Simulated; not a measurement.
# BaReGeH, a composed functional: a self-consistent calculation at fixed positions

Program: an electronic-structure code (development build), plane waves with its own PAW datasets. The cell is a known structure type with other elements put in, at an estimated volume. It was generated, and needn't be a real material.

## Input

Lengths are in Å, energies in eV and positions fractional. Keys for the starting density, mixing and convergence are left out.

```yaml
crystal:
  lattice:
    - [2.136955, 3.701313, 0.0]
    - [-2.136955, 3.701313, 0.0]
    - [0.0, 0.0, 5.130907]
  atoms:
    - { symbol: Ba, position: [0.0, 0.0, 0.0] }
    - { symbol: Re, position: [0.66667, 0.66666, 0.5395] }
    - { symbol: Ge, position: [0.33333, 0.33334, 0.4551] }
    - { symbol: H, position: [0.66667, 0.66666, 0.8703] }
kpoints:
  mp_grid: { grid: [3, 3, 2], shift: [0, 0, 0] }
magnetization:
  spin_polarized: false
scf:
  occupations: { method: gaussian, width: 0.1413 }
hamiltonian:
  pseudopotentials: { kind: paw }
  xc: { exchange: pbe, correlation: pbe, exx: { coeff: 0.224 } }
basis:
  ecutwfc: 420
```

## Result

The hybrid ran on the mesh above. Its free energy and density were then corrected to a 5×5×4 mesh, by adding the change that a PBE run showed between the two meshes.

- Free energy: -21130.9061 eV per cell, -5282.7265 eV per atom (its zero depends on the PAW datasets)
- Valence electrons: 40
- k-points at the start of the run: 6
- Spin: not polarised

Electrons near each atom are the smooth valence density's integral over a sphere (radii in Å: Ba 1.40, Re 1.40, Ge 1.40, H 0.66). The spheres may overlap, only waves up to 11 Å⁻¹ are summed, and the values aren't ionic charges.

| Atom | Electrons |
|---|---|
| Ba 1 | 7.42 |
| Re 2 | 13.72 |
| Ge 3 | 13.25 |
| H 4 | 0.74 |

Long-wave Fourier components of the smooth valence density, as its integral over the cell times exp(-iG·r), in electrons:

| h k l | d, Å | Re | Im |
|---|---|---|---|
| 0 0 1 | 5.131 | -16.2 | 0.26 |
| 0 1 0 | 3.701 | -6.02 | 0.02 |
| 1 0 0 | 3.701 | -6.02 | 0.02 |
| 1 1 0 | 3.701 | -6.02 | -0.02 |
| 0 1 1 | 3.002 | 7.27 | 1.66 |
| 0 1 -1 | 3.002 | 16.4 | 1.60 |
| 1 0 1 | 3.002 | 7.27 | 1.66 |
| 1 0 -1 | 3.002 | 16.4 | 1.60 |
| 1 1 1 | 3.002 | 16.4 | -1.60 |
| 1 1 -1 | 3.002 | 7.27 | -1.66 |
| 0 0 2 | 2.566 | 15.6 | 2.22 |
| 1 -1 0 | 2.137 | 14.5 | 0.00 |
| 1 2 0 | 2.137 | 14.5 | 0.00 |
| 2 1 0 | 2.137 | 14.5 | 0.00 |

This state isn't known to be the ground state.
